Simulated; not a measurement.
# Pt2Fe2O8, a composed functional: a self-consistent calculation at fixed positions

Program: an electronic-structure code (development build), plane waves with its own PAW datasets. The cell is a known structure type with other elements put in, at an estimated volume. It was generated, and needn't be a real material.

## Input

Lengths are in Å, energies in eV and positions fractional. Keys for the starting density, mixing and convergence are left out.

```yaml
crystal:
  lattice:
    - [4.76798769, 0.0, 0.0]
    - [0.0, 5.73803711, 0.0]
    - [-0.00696233, 0.0, 4.98366496]
  atoms:
    - { symbol: Pt, position: [0.0, 0.1808, 0.25] }
    - { symbol: Pt, position: [0.0, 0.8192, 0.75] }
    - { symbol: Fe, position: [0.5, 0.3215, 0.75] }
    - { symbol: Fe, position: [0.5, 0.6785, 0.25] }
    - { symbol: O, position: [0.2167, 0.1017, 0.5833] }
    - { symbol: O, position: [0.7833, 0.1017, 0.9167] }
    - { symbol: O, position: [0.7833, 0.8983, 0.4167] }
    - { symbol: O, position: [0.2167, 0.8983, 0.0833] }
    - { symbol: O, position: [0.2583, 0.39, 0.09] }
    - { symbol: O, position: [0.7417, 0.39, 0.41] }
    - { symbol: O, position: [0.7417, 0.61, 0.91] }
    - { symbol: O, position: [0.2583, 0.61, 0.59] }
kpoints:
  mp_grid: { grid: [4, 3, 4], shift: [0.5, 0.5, 0.0] }
magnetization:
  spin_polarized: false
scf:
  occupations: { method: fermi_dirac }
  lower_state_search: "off"
hamiltonian:
  pseudopotentials: { kind: paw }
  xc: { exchange: r2scan, correlation: pbe }
basis:
  ecutwfc: 500
```

## Result

- Free energy: -38574.1898 eV per cell, -3214.5158 eV per atom (its zero depends on the PAW datasets)
- Energy extrapolated to zero smearing: -38573.9373 eV per cell
- Valence electrons: 116
- k-points at the start of the run: 16
- Spin: not polarised

Electrons near each atom are the smooth valence density's integral over a sphere (radii in Å: Pt 1.40, Fe 1.40, O 0.95). The spheres may overlap, only waves up to 11 Å⁻¹ are summed, and the values aren't ionic charges.

| Atom | Electrons |
|---|---|
| Pt 1 | 17.47 |
| Pt 2 | 17.47 |
| Fe 3 | 15.49 |
| Fe 4 | 15.49 |
| O 5 | 5.65 |
| O 6 | 5.65 |
| O 7 | 5.65 |
| O 8 | 5.65 |
| O 9 | 5.65 |
| O 10 | 5.65 |
| O 11 | 5.65 |
| O 12 | 5.65 |

Long-wave Fourier components of the smooth valence density, as its integral over the cell times exp(-iG·r), in electrons:

| h k l | d, Å | Re | Im |
|---|---|---|---|
| 0 1 0 | 5.738 | 1.16 | 0.00 |
| 1 0 0 | 4.768 | 4.56 | 0.00 |
| 0 1 1 | 3.763 | -1.02 | 0.00 |
| 0 1 -1 | 3.763 | 1.02 | 0.00 |
| 1 1 0 | 3.667 | 25.1 | 0.00 |
| 1 -1 0 | 3.667 | 25.1 | 0.00 |
| 1 1 -1 | 2.955 | 36.9 | 0.00 |
| 1 -1 -1 | 2.955 | -36.9 | 0.00 |
| 1 1 1 | 2.952 | -38.1 | 0.00 |
| 1 -1 1 | 2.952 | 38.1 | 0.00 |
| 0 2 0 | 2.869 | -18.6 | 0.00 |
| 0 0 2 | 2.492 | -23.3 | 0.00 |
| 0 2 1 | 2.486 | -13.6 | 0.00 |
| 0 2 -1 | 2.486 | 13.6 | 0.00 |

This state isn't known to be the ground state.
